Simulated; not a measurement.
# ReO6YSr2, a composed functional: a self-consistent calculation at fixed positions

Program: an electronic-structure code (development build), plane waves with its own PAW datasets. The cell is strained, with displaced atoms. It was generated, and needn't be a real material.

## Input

Lengths are in Å, energies in eV and positions fractional. Keys for the starting density, mixing and convergence are left out.

```yaml
crystal:
  lattice:
    - [-0.027317, 4.178026, 4.149733]
    - [4.077486, 0.041771, 4.080646]
    - [4.05282, 4.084272, 0.066437]
  atoms:
    - { symbol: Re, position: [0.996728, 0.999482, 0.005248] }
    - { symbol: O, position: [0.74704, 0.255601, 0.241466] }
    - { symbol: O, position: [0.253347, 0.75668, 0.242784] }
    - { symbol: O, position: [0.25436, 0.750413, 0.752953] }
    - { symbol: O, position: [0.745846, 0.243951, 0.753549] }
    - { symbol: O, position: [0.252316, 0.252762, 0.751481] }
    - { symbol: O, position: [0.747788, 0.749796, 0.255944] }
    - { symbol: "Y", position: [0.495821, 0.510963, 0.494083] }
    - { symbol: Sr, position: [0.253858, 0.25542, 0.243607] }
    - { symbol: Sr, position: [0.749411, 0.749014, 0.750743] }
kpoints:
  mp_grid: { grid: [4, 4, 4], shift: [0.5, 0.0, 0.0] }
magnetization:
  spin_polarized: false
scf:
  occupations: { method: fermi_dirac }
  lower_state_search: "off"
hamiltonian:
  pseudopotentials: { kind: paw }
  xc:
    exchange: { pbe: { weight: 1.0, kappa: 0.803, mu: 0.142 } }
    correlation: lyp
basis:
  ecutwfc: 420
```

## Result

- Free energy: -24910.4642 eV per cell, -2491.0464 eV per atom (its zero depends on the PAW datasets)
- Energy extrapolated to zero smearing: -24910.3728 eV per cell
- Valence electrons: 82
- k-points at the start of the run: 32
- Spin: not polarised

Electrons near each atom are the smooth valence density's integral over a sphere (radii in Å: Re 1.40, O 0.95, Y 1.40, Sr 1.40). The spheres may overlap, only waves up to 11 Å⁻¹ are summed, and the values aren't ionic charges.

| Atom | Electrons |
|---|---|
| Re 1 | 13.87 |
| O 2 | 5.72 |
| O 3 | 5.73 |
| O 4 | 5.72 |
| O 5 | 5.69 |
| O 6 | 5.70 |
| O 7 | 5.74 |
| Y 8 | 10.01 |
| Sr 9 | 7.98 |
| Sr 10 | 7.98 |

Long-wave Fourier components of the smooth valence density, as its integral over the cell times exp(-iG·r), in electrons:

| h k l | d, Å | Re | Im |
|---|---|---|---|
| 1 0 0 | 4.796 | 2.55 | 0.02 |
| 1 1 1 | 4.753 | 3.60 | -0.06 |
| 0 1 0 | 4.689 | 3.28 | 0.56 |
| 0 0 1 | 4.652 | 4.29 | -0.60 |
| 1 0 1 | 4.108 | 15.5 | -0.03 |
| 1 1 0 | 4.080 | 15.5 | 0.10 |
| 0 1 1 | 4.079 | 15.5 | -0.80 |
| 2 1 1 | 2.944 | 13.2 | 0.12 |
| 1 -1 0 | 2.913 | 13.0 | 0.57 |
| 1 0 -1 | 2.885 | 12.8 | 0.02 |
| 1 2 1 | 2.884 | 12.8 | 0.05 |
| 1 1 2 | 2.876 | 12.8 | -0.86 |
| 0 1 -1 | 2.848 | 12.5 | -0.88 |
| 2 0 1 | 2.506 | 1.66 | -0.33 |

This state isn't known to be the ground state.
